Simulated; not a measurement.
# Ni4As4S4, r2SCAN: a self-consistent calculation at fixed positions

Program: an electronic-structure code (development build), plane waves with its own PAW datasets. The cell is a known structure type with other elements put in, then strained and with its atoms displaced. It was generated, and needn't be a real material.

## Input

Lengths are in Å, energies in eV and positions fractional. Keys for the starting density, mixing and convergence are left out.

```yaml
crystal:
  lattice:
    - [5.739833, 0.037297, 0.01518]
    - [0.037297, 5.57278, -0.024424]
    - [0.01518, -0.024424, 5.574156]
  atoms:
    - { symbol: Ni, position: [0.005091, 0.99341, 0.999908] }
    - { symbol: Ni, position: [0.548794, 0.999893, 0.518821] }
    - { symbol: Ni, position: [0.502013, 0.494864, 0.992907] }
    - { symbol: Ni, position: [0.977979, 0.439525, 0.454179] }
    - { symbol: As, position: [0.60915, 0.618213, 0.588926] }
    - { symbol: As, position: [0.85115, 0.40622, 0.141508] }
    - { symbol: As, position: [0.141629, 0.90068, 0.410849] }
    - { symbol: As, position: [0.362586, 0.142425, 0.885171] }
    - { symbol: S, position: [0.388514, 0.388224, 0.382932] }
    - { symbol: S, position: [0.112122, 0.601922, 0.90046] }
    - { symbol: S, position: [0.908067, 0.117942, 0.624815] }
    - { symbol: S, position: [0.636074, 0.882201, 0.139177] }
kpoints:
  mp_grid: { grid: [3, 3, 3], shift: [0.0, 0.5, 0.0] }
magnetization:
  spin_polarized: false
scf:
  occupations: { method: fermi_dirac }
  lower_state_search: "off"
hamiltonian:
  pseudopotentials: { kind: paw }
  xc: r2scan
basis:
  ecutwfc: 500
```

## Result

- Free energy: -46464.0500 eV per cell, -3872.0042 eV per atom (its zero depends on the PAW datasets)
- Energy extrapolated to zero smearing: -46463.9696 eV per cell
- Valence electrons: 156
- k-points at the start of the run: 14
- Spin: not polarised

Electrons near each atom are the smooth valence density's integral over a sphere (radii in Å: Ni 1.38, As 1.40, S 1.32). The spheres may overlap, only waves up to 11 Å⁻¹ are summed, and the values aren't ionic charges.

| Atom | Electrons |
|---|---|
| Ni 1 | 17.96 |
| Ni 2 | 18.15 |
| Ni 3 | 18.16 |
| Ni 4 | 18.61 |
| As 5 | 14.40 |
| As 6 | 14.88 |
| As 7 | 14.18 |
| As 8 | 14.17 |
| S 9 | 5.58 |
| S 10 | 5.43 |
| S 11 | 5.81 |
| S 12 | 5.42 |

Long-wave Fourier components of the smooth valence density, as the integral over the cell of the density times exp(-iG·r), in electrons:

| h k l | d, Å | Re | Im |
|---|---|---|---|
| 1 0 0 | 5.739 | -1.16 | 5.70 |
| 0 0 1 | 5.574 | -3.26 | -4.21 |
| 0 1 0 | 5.572 | -0.97 | -7.12 |
| 1 1 0 | 4.025 | 3.18 | -21.4 |
| 1 0 1 | 4.010 | 5.69 | -24.2 |
| 1 0 -1 | 3.988 | -4.26 | 12.1 |
| 1 -1 0 | 3.972 | 5.50 | -12.5 |
| 0 1 -1 | 3.958 | -2.97 | -18.8 |
| 0 1 1 | 3.924 | -3.78 | -3.06 |
| 1 1 -1 | 3.267 | 36.6 | 13.5 |
| 1 1 1 | 3.259 | 24.6 | 3.40 |
| 1 -1 1 | 3.250 | 34.3 | 3.19 |
| 1 -1 -1 | 3.219 | 36.7 | -24.6 |
| 2 0 0 | 2.870 | 47.4 | -5.57 |

This state isn't known to be the ground state. Spin polarisation was switched off, and a magnetic state may lie much lower.
